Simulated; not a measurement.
# Li6P2, a composed functional: a self-consistent calculation at fixed positions

Program: an electronic-structure code (development build), plane waves with its own PAW datasets. The cell is disordered. It was generated, and needn't be a real material.

## Input

Lengths are in Å, energies in eV and positions fractional. Keys for the starting density, mixing and convergence are left out.

```yaml
crystal:
  lattice:
    - [4.939707, -0.075457, -0.323663]
    - [-0.071687, 5.461048, -0.175227]
    - [-0.690181, 0.941899, 4.886029]
  atoms:
    - { symbol: Li, position: [0.811108, 0.267096, 0.232109] }
    - { symbol: Li, position: [0.336542, 0.115865, 0.946439] }
    - { symbol: Li, position: [0.5133, 0.658988, 0.970021] }
    - { symbol: Li, position: [0.797602, 0.11859, 0.755379] }
    - { symbol: Li, position: [0.408702, 0.783508, 0.428522] }
    - { symbol: Li, position: [0.34781, 0.297116, 0.406866] }
    - { symbol: P, position: [0.083132, 0.50103, 0.686958] }
    - { symbol: P, position: [0.023636, 0.729959, 0.033408] }
kpoints:
  mp_grid: { grid: [4, 4, 4], shift: [0.5, 0.0, 0.5] }
magnetization:
  spin_polarized: false
scf:
  occupations: { method: fermi_dirac, width: 0.0115 }
  lower_state_search: "off"
hamiltonian:
  pseudopotentials: { kind: paw }
  xc:
    exchange: { pbe: { weight: 1.0, kappa: 0.462, mu: 0.22 } }
    correlation: { pbe: { weight: 1.0, beta: 0.0851 } }
basis:
  ecutwfc: 420
```

## Result

- Free energy: -2722.9715 eV per cell, -340.3714 eV per atom (its zero depends on the PAW datasets)
- Energy extrapolated to zero smearing: -2722.9705 eV per cell
- Valence electrons: 28
- k-points at the start of the run: 32
- Spin: not polarised

Electrons near each atom are the smooth valence density's integral over a sphere (radii in Å: Li 1.40, P 1.39). The spheres may overlap, only waves up to 11 Å⁻¹ are summed, and the values aren't ionic charges.

| Atom | Electrons |
|---|---|
| Li 1 | 2.60 |
| Li 2 | 2.83 |
| Li 3 | 2.85 |
| Li 4 | 2.82 |
| Li 5 | 2.71 |
| Li 6 | 2.71 |
| P 7 | 4.39 |
| P 8 | 4.38 |

Long-wave Fourier components of the smooth valence density, as its integral over the cell times exp(-iG·r), in electrons:

| h k l | d, Å | Re | Im |
|---|---|---|---|
| 0 1 0 | 5.396 | -2.30 | 0.10 |
| 0 0 1 | 4.858 | 2.86 | 1.43 |
| 1 0 0 | 4.847 | 1.04 | -2.84 |
| 0 1 1 | 3.928 | 1.18 | 2.39 |
| 1 0 -1 | 3.841 | 1.09 | -0.85 |
| 1 1 0 | 3.617 | -0.12 | 1.23 |
| 1 -1 0 | 3.595 | -3.60 | 1.58 |
| 0 1 -1 | 3.359 | 1.20 | 2.06 |
| 1 -1 -1 | 3.321 | 3.47 | -2.83 |
| 1 0 1 | 3.130 | 0.91 | 2.82 |
| 1 1 -1 | 2.967 | 1.98 | 0.82 |
| 1 1 1 | 2.839 | -1.19 | -1.89 |
| 0 2 0 | 2.698 | -4.98 | -3.33 |
| 1 -1 1 | 2.592 | -0.34 | -1.92 |

This state isn't known to be the ground state.
